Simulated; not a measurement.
# Cd3Pd3La3, ωPBEh: a self-consistent calculation at fixed positions

Program: an electronic-structure code (development build), plane waves with its own PAW datasets. The cell is a known structure type with other elements put in, at an estimated volume. It was generated, and needn't be a real material.

## Input

Lengths are in Å, energies in eV and positions fractional. Keys for the starting density, mixing and convergence are left out.

```yaml
crystal:
  lattice:
    - [3.836683, 6.645329, 0.0]
    - [-3.836683, 6.645329, 0.0]
    - [0.0, 0.0, 4.059213]
  atoms:
    - { symbol: Cd, position: [0.75076, 0.24924, 0.5] }
    - { symbol: Cd, position: [0.24924, 0.0, 0.5] }
    - { symbol: Cd, position: [0.0, 0.75076, 0.5] }
    - { symbol: Pd, position: [0.0, 0.0, 0.0] }
    - { symbol: La, position: [0.40929, 0.59071, 0.0] }
    - { symbol: La, position: [0.59071, 0.0, 0.0] }
    - { symbol: La, position: [0.0, 0.40929, 0.0] }
    - { symbol: Pd, position: [0.6667, 0.6666, 0.5] }
    - { symbol: Pd, position: [0.3333, 0.3334, 0.5] }
kpoints:
  mp_grid: { grid: [2, 2, 3], shift: [0, 0, 0] }
magnetization:
  spin_polarized: false
scf:
  occupations: { method: fermi_dirac }
hamiltonian:
  pseudopotentials: { kind: paw }
  xc: wpbeh
basis:
  ecutwfc: 420
```

## Result

The hybrid ran on the mesh above. Its free energy and density were then corrected to a 3×3×5 mesh, by adding the change that a PBE run showed between the two meshes.

- Free energy: -64441.5607 eV per cell, -7160.1734 eV per atom (its zero depends on the PAW datasets)
- Valence electrons: 147
- k-points at the start of the run: 6
- Spin: not polarised

Electrons near each atom are the smooth valence density's integral over a sphere (radii in Å: Cd 1.40, Pd 1.40, La 1.40). The spheres may overlap, only waves up to 11 Å⁻¹ are summed, and the values aren't ionic charges.

| Atom | Electrons |
|---|---|
| Cd 1 | 18.87 |
| Cd 2 | 18.87 |
| Cd 3 | 18.87 |
| Pd 4 | 17.41 |
| La 5 | 8.17 |
| La 6 | 8.17 |
| La 7 | 8.17 |
| Pd 8 | 17.41 |
| Pd 9 | 17.41 |

Long-wave Fourier components of the smooth valence density, as its integral over the cell times exp(-iG·r), in electrons:

| h k l | d, Å | Re | Im |
|---|---|---|---|
| 0 1 0 | 6.645 | 12.5 | 0.00 |
| 1 0 0 | 6.645 | 12.5 | 0.00 |
| 1 1 0 | 6.645 | 12.5 | 0.00 |
| 0 0 1 | 4.059 | -43.9 | 0.00 |
| 1 -1 0 | 3.837 | 18.7 | -19.7 |
| 1 2 0 | 3.837 | 18.7 | -19.7 |
| 2 1 0 | 3.837 | 18.7 | 19.7 |
| 0 1 1 | 3.464 | 7.81 | 0.00 |
| 0 1 -1 | 3.464 | 7.81 | 0.00 |
| 1 0 1 | 3.464 | 7.79 | 0.00 |
| 1 0 -1 | 3.464 | 7.79 | 0.00 |
| 1 1 1 | 3.464 | 7.79 | 0.00 |
| 1 1 -1 | 3.464 | 7.79 | 0.00 |
| 0 2 0 | 3.323 | -5.81 | 0.00 |

This state isn't known to be the ground state.
